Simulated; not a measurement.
# Pr4Co4Si2C2, PBE: a self-consistent calculation at fixed positions

Program: an electronic-structure code (development build), plane waves with its own PAW datasets. The cell is a slab in vacuum. It was generated, and needn't be a real material.

## Input

Lengths are in Å, energies in eV and positions fractional. Keys for the starting density, mixing and convergence are left out.

```yaml
crystal:
  lattice:
    - [6.297041, 0.0, 0.0]
    - [0.039649, -4.02525, 0.0]
    - [0.0, 0.0, 22.167775]
  atoms:
    - { symbol: Pr, position: [0.920782, 0.387711, 0.169152] }
    - { symbol: Pr, position: [0.403033, 0.930778, 0.380183] }
    - { symbol: Pr, position: [0.438388, 0.909412, 0.122465] }
    - { symbol: Pr, position: [0.916174, 0.37023, 0.322399] }
    - { symbol: Co, position: [0.675952, 0.428941, 0.037423] }
    - { symbol: Co, position: [0.198282, 0.915012, 0.244646] }
    - { symbol: Co, position: [0.103762, 0.390484, 0.038663] }
    - { symbol: Co, position: [0.616233, 0.931035, 0.24243] }
    - { symbol: Si, position: [0.936258, 0.901164, 0.033408] }
    - { symbol: Si, position: [0.416431, 0.401358, 0.24706] }
    - { symbol: C, position: [0.420386, 0.358105, 0.041103] }
    - { symbol: C, position: [0.931971, 0.91713, 0.252129] }
kpoints:
  mp_grid: { grid: [3, 5, 1], shift: [0.0, 0.0, 0.0] }
magnetization:
  spin_polarized: false
scf:
  occupations: { method: fermi_dirac }
  lower_state_search: "off"
hamiltonian:
  pseudopotentials: { kind: paw }
  xc: pbe
basis:
  ecutwfc: 420
```

## Result

- Free energy: -50012.3215 eV per cell, -4167.6935 eV per atom (its zero depends on the PAW datasets)
- Energy extrapolated to zero smearing: -50011.2686 eV per cell
- Valence electrons: 136
- k-points at the start of the run: 8
- Spin: not polarised

Electrons near each atom are the smooth valence density's integral over a sphere (radii in Å: Pr 1.40, Co 1.39, Si 1.40, C 1.06). The spheres may overlap, only waves up to 11 Å⁻¹ are summed, and the values aren't ionic charges.

| Atom | Electrons |
|---|---|
| Pr 1 | 10.38 |
| Pr 2 | 10.35 |
| Pr 3 | 10.37 |
| Pr 4 | 10.44 |
| Co 5 | 17.08 |
| Co 6 | 17.31 |
| Co 7 | 16.77 |
| Co 8 | 16.89 |
| Si 9 | 3.26 |
| Si 10 | 3.38 |
| C 11 | 3.86 |
| C 12 | 3.97 |

Long-wave Fourier components of the smooth valence density, as its integral over the cell times exp(-iG·r), in electrons:

| h k l | d, Å | Re | Im |
|---|---|---|---|
| 0 0 1 | 22.168 | 42.4 | -91.7 |
| 0 0 2 | 11.084 | -17.1 | -22.1 |
| 0 0 3 | 7.389 | 25.0 | -0.41 |
| 1 0 0 | 6.297 | -0.93 | -0.12 |
| 1 0 1 | 6.057 | 2.65 | 6.71 |
| 1 0 -1 | 6.057 | 5.51 | 3.95 |
| 0 0 4 | 5.542 | 31.9 | -25.4 |
| 1 0 2 | 5.475 | 3.13 | 1.20 |
| 1 0 -2 | 5.475 | -3.63 | 2.72 |
| 1 0 3 | 4.793 | 4.00 | 7.57 |
| 1 0 -3 | 4.793 | 6.69 | -3.19 |
| 0 0 5 | 4.434 | 17.2 | -43.5 |
| 1 0 4 | 4.160 | 10.3 | -2.27 |
| 1 0 -4 | 4.160 | 3.25 | 9.33 |

This state isn't known to be the ground state.
